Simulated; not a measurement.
# Ca4Ga4Pt4, a composed functional: a self-consistent calculation at fixed positions

Program: an electronic-structure code (development build), plane waves with its own PAW datasets. The cell is disordered. It was generated, and needn't be a real material.

## Input

Lengths are in Å, energies in eV and positions fractional. Keys for the starting density, mixing and convergence are left out.

```yaml
crystal:
  lattice:
    - [7.313734, 0.687694, -1.219936]
    - [0.30782, 4.659143, 0.553326]
    - [1.268515, 0.493455, 7.60692]
  atoms:
    - { symbol: Ca, position: [0.580842, 0.768373, 0.148021] }
    - { symbol: Ca, position: [0.83403, 0.257979, 0.004748] }
    - { symbol: Ca, position: [0.563257, 0.693672, 0.721803] }
    - { symbol: Ca, position: [0.150346, 0.707691, 0.961077] }
    - { symbol: Ga, position: [0.689232, 0.351298, 0.464037] }
    - { symbol: Ga, position: [0.177061, 0.835406, 0.307791] }
    - { symbol: Ga, position: [0.877559, 0.989226, 0.70088] }
    - { symbol: Ga, position: [0.847816, 0.86856, 0.397495] }
    - { symbol: Pt, position: [0.037997, 0.459948, 0.659393] }
    - { symbol: Pt, position: [0.343516, 0.302858, 0.466877] }
    - { symbol: Pt, position: [0.007422, 0.376718, 0.321338] }
    - { symbol: Pt, position: [0.351246, 0.20465, 0.832469] }
kpoints:
  mp_grid: { grid: [3, 4, 3], shift: [0.0, 0.5, 0.0] }
magnetization:
  spin_polarized: false
scf:
  occupations: { method: methfessel_paxton, width: 0.1019 }
  lower_state_search: "off"
hamiltonian:
  pseudopotentials: { kind: paw }
  xc:
    exchange: { pbe: { weight: 1.0, kappa: 0.742, mu: 0.1245 } }
    correlation: pbesol
basis:
  ecutwfc: 420
```

## Result

- Free energy: -71691.0567 eV per cell, -5974.2547 eV per atom (its zero depends on the PAW datasets)
- Energy extrapolated to zero smearing: -71691.0571 eV per cell
- Valence electrons: 164
- k-points at the start of the run: 18
- Spin: not polarised

Electrons near each atom are the smooth valence density's integral over a sphere (radii in Å: Ca 1.40, Ga 1.40, Pt 1.40). The spheres may overlap, only waves up to 11 Å⁻¹ are summed, and the values aren't ionic charges.

| Atom | Electrons |
|---|---|
| Ca 1 | 8.46 |
| Ca 2 | 8.55 |
| Ca 3 | 8.51 |
| Ca 4 | 8.55 |
| Ga 5 | 12.20 |
| Ga 6 | 12.01 |
| Ga 7 | 12.21 |
| Ga 8 | 12.28 |
| Pt 9 | 16.99 |
| Pt 10 | 16.88 |
| Pt 11 | 17.08 |
| Pt 12 | 16.88 |

Long-wave Fourier components of the smooth valence density, as the integral over the cell of the density times exp(-iG·r), in electrons:

| h k l | d, Å | Re | Im |
|---|---|---|---|
| 0 0 1 | 7.586 | -32.4 | 3.77 |
| 1 0 0 | 7.375 | 23.8 | -4.93 |
| 1 0 -1 | 5.343 | -13.5 | 2.29 |
| 1 0 1 | 5.234 | -7.30 | -13.5 |
| 0 1 0 | 4.572 | -11.4 | -17.7 |
| 0 1 1 | 4.295 | 22.9 | 14.1 |
| 1 1 0 | 4.151 | -13.9 | 9.98 |
| 1 1 1 | 3.918 | -4.65 | -23.9 |
| 0 0 2 | 3.793 | -8.06 | 24.1 |
| 2 0 0 | 3.688 | 1.81 | 11.0 |
| 1 -1 0 | 3.666 | 2.04 | 4.14 |
| 0 1 -1 | 3.622 | 0.58 | 11.5 |
| 1 -1 -1 | 3.535 | -9.47 | -8.25 |
| 1 1 -1 | 3.416 | 16.1 | -0.75 |

This state isn't known to be the ground state.
